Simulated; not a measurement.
# Fe2Si2O6, r2SCAN: a self-consistent calculation at fixed positions

Program: an electronic-structure code (development build), plane waves with its own PAW datasets. The cell is a known structure type with other elements put in, at an estimated volume. It was generated, and needn't be a real material.

## Input

Lengths are in Å, energies in eV and positions fractional. Keys for the starting density, mixing and convergence are left out.

```yaml
crystal:
  lattice:
    - [4.73176506, 0.0, 0.0]
    - [-2.36588253, 4.09783017, 0.0]
    - [-2.36588253, 1.36594306, 4.66118619]
  atoms:
    - { symbol: Fe, position: [0.0, 0.0, 0.0] }
    - { symbol: Fe, position: [0.5, 0.5, 0.5] }
    - { symbol: Si, position: [0.25, 0.75, 0.75] }
    - { symbol: Si, position: [0.75, 0.25, 0.25] }
    - { symbol: O, position: [0.528, 0.75, 0.75] }
    - { symbol: O, position: [0.25, 0.028, 0.75] }
    - { symbol: O, position: [0.972, 0.472, 0.75] }
    - { symbol: O, position: [0.472, 0.25, 0.25] }
    - { symbol: O, position: [0.75, 0.972, 0.25] }
    - { symbol: O, position: [0.028, 0.528, 0.25] }
kpoints:
  mp_grid: { grid: [5, 5, 4], shift: [0.5, 0.5, 0.0] }
magnetization:
  spin_polarized: false
scf:
  occupations: { method: fermi_dirac, width: 0.0885 }
  lower_state_search: "off"
hamiltonian:
  pseudopotentials: { kind: paw }
  xc: r2scan
basis:
  ecutwfc: 500
```

## Result

- Free energy: -13647.7396 eV per cell, -1364.7740 eV per atom (its zero depends on the PAW datasets)
- Energy extrapolated to zero smearing: -13647.7396 eV per cell
- Valence electrons: 76
- k-points at the start of the run: 33
- Spin: not polarised

Electrons near each atom are the smooth valence density's integral over a sphere (radii in Å: Fe 1.40, Si 1.40, O 0.95). The spheres may overlap, only waves up to 11 Å⁻¹ are summed, and the values aren't ionic charges.

| Atom | Electrons |
|---|---|
| Fe 1 | 15.76 |
| Fe 2 | 15.76 |
| Si 3 | 11.59 |
| Si 4 | 11.59 |
| O 5 | 6.16 |
| O 6 | 6.16 |
| O 7 | 6.16 |
| O 8 | 6.16 |
| O 9 | 6.16 |
| O 10 | 6.16 |

Long-wave Fourier components of the smooth valence density, as the integral over the cell of the density times exp(-iG·r), in electrons:

| h k l | d, Å | Re | Im |
|---|---|---|---|
| 0 1 1 | 3.535 | 15.3 | 0.00 |
| 1 0 -1 | 3.535 | 15.3 | 0.00 |
| 1 -1 0 | 3.535 | 15.3 | 0.00 |
| 1 0 1 | 2.660 | 28.3 | 0.00 |
| 0 1 -1 | 2.660 | 28.3 | 0.00 |
| 1 -1 -2 | 2.660 | 28.3 | 0.00 |
| 1 1 0 | 2.366 | 10.4 | 0.00 |
| 1 -2 -1 | 2.366 | 10.4 | 0.00 |
| 2 -1 -1 | 2.366 | 10.4 | 0.00 |
| 0 0 2 | 2.331 | -4.42 | 0.00 |
| 1 1 1 | 2.110 | 15.4 | 0.00 |
| 1 -2 -2 | 2.110 | -15.4 | 0.00 |
| 2 -1 0 | 2.110 | -15.4 | 0.00 |
| 2 -1 -2 | 2.110 | 15.4 | 0.00 |

This state isn't known to be the ground state. Spin polarisation was switched off, and a magnetic state may lie much lower.
